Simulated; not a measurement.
# F3CsMn, a composed functional: a self-consistent calculation at fixed positions

Program: an electronic-structure code (development build), plane waves with its own PAW datasets. The cell is a known structure type with other elements put in, then strained and with its atoms displaced. It was generated, and needn't be a real material.

## Input

Lengths are in Å, energies in eV and positions fractional. Keys for the starting density, mixing and convergence are left out.

```yaml
crystal:
  lattice:
    - [4.363828, -0.000276, -0.007291]
    - [-0.000276, 4.361578, -0.007863]
    - [-0.007291, -0.007863, 4.319342]
  atoms:
    - { symbol: F, position: [0.511834, 0.015223, 0.968559], spin: 0.0 }
    - { symbol: F, position: [0.956652, 0.48623, 0.992367], spin: 0.0 }
    - { symbol: F, position: [0.971832, 0.007919, 0.491564], spin: 0.0 }
    - { symbol: Cs, position: [0.460212, 0.497134, 0.484348], spin: 0.0 }
    - { symbol: Mn, position: [0.04963, 0.986018, 0.095605], spin: 4.5 }
kpoints:
  mp_grid: { grid: [3, 3, 3], shift: [0, 0, 0] }
magnetization:
  spin_polarized: true
scf:
  occupations: { method: fermi_dirac }
hamiltonian:
  pseudopotentials: { kind: paw }
  xc:
    exchange: pbe
    correlation: pbe
    exx: { coeff: 0.435, omega: 0.233 }
basis:
  ecutwfc: 420
```

## Result

The hybrid ran on the mesh above. Its free energy and density were then corrected to a 4×4×4 mesh, by adding the change that a PBE run showed between the two meshes.

- Free energy: -12006.7920 eV per cell, -2401.3584 eV per atom (its zero depends on the PAW datasets)
- Valence electrons: 45
- k-points at the start of the run: 14
- Spin: collinear
- Total spin moment of the cell: about 5.0 μB

Electrons near each atom are the smooth valence density's integral over a sphere (radii in Å: F 0.96, Cs 1.40, Mn 1.40). The spheres may overlap, only waves up to 11 Å⁻¹ are summed, and the values aren't ionic charges. The spin moments are the program's own, from other spheres that don't overlap.

| Atom | Electrons | Spin moment, μB |
|---|---|---|
| F 1 | 6.77 | 0.04 |
| F 2 | 6.76 | 0.05 |
| F 3 | 6.86 | 0.07 |
| Cs 4 | 6.73 | 0.01 |
| Mn 5 | 14.42 | 3.81 |

Long-wave Fourier components of the smooth valence density, as its integral over the cell times exp(-iG·r), in electrons:

| h k l | d, Å | Re | Im |
|---|---|---|---|
| 1 0 0 | 4.364 | 12.6 | -1.67 |
| 0 1 0 | 4.362 | 13.2 | -0.52 |
| 0 0 1 | 4.319 | 11.2 | -6.11 |
| 1 -1 0 | 3.085 | 6.98 | -3.24 |
| 1 1 0 | 3.085 | 7.96 | -1.81 |
| 1 0 -1 | 3.075 | 7.58 | 5.55 |
| 0 1 -1 | 3.075 | 5.33 | 5.13 |
| 1 0 1 | 3.065 | 3.55 | -7.41 |
| 0 1 1 | 3.063 | 6.56 | -4.98 |
| 1 1 -1 | 2.516 | -7.66 | 3.01 |
| 1 -1 1 | 2.511 | -11.3 | -12.1 |
| 1 -1 -1 | 2.510 | -7.55 | 0.93 |
| 1 1 1 | 2.504 | -9.92 | -10.5 |
| 2 0 0 | 2.182 | 20.0 | -1.21 |

This state isn't known to be the ground state.
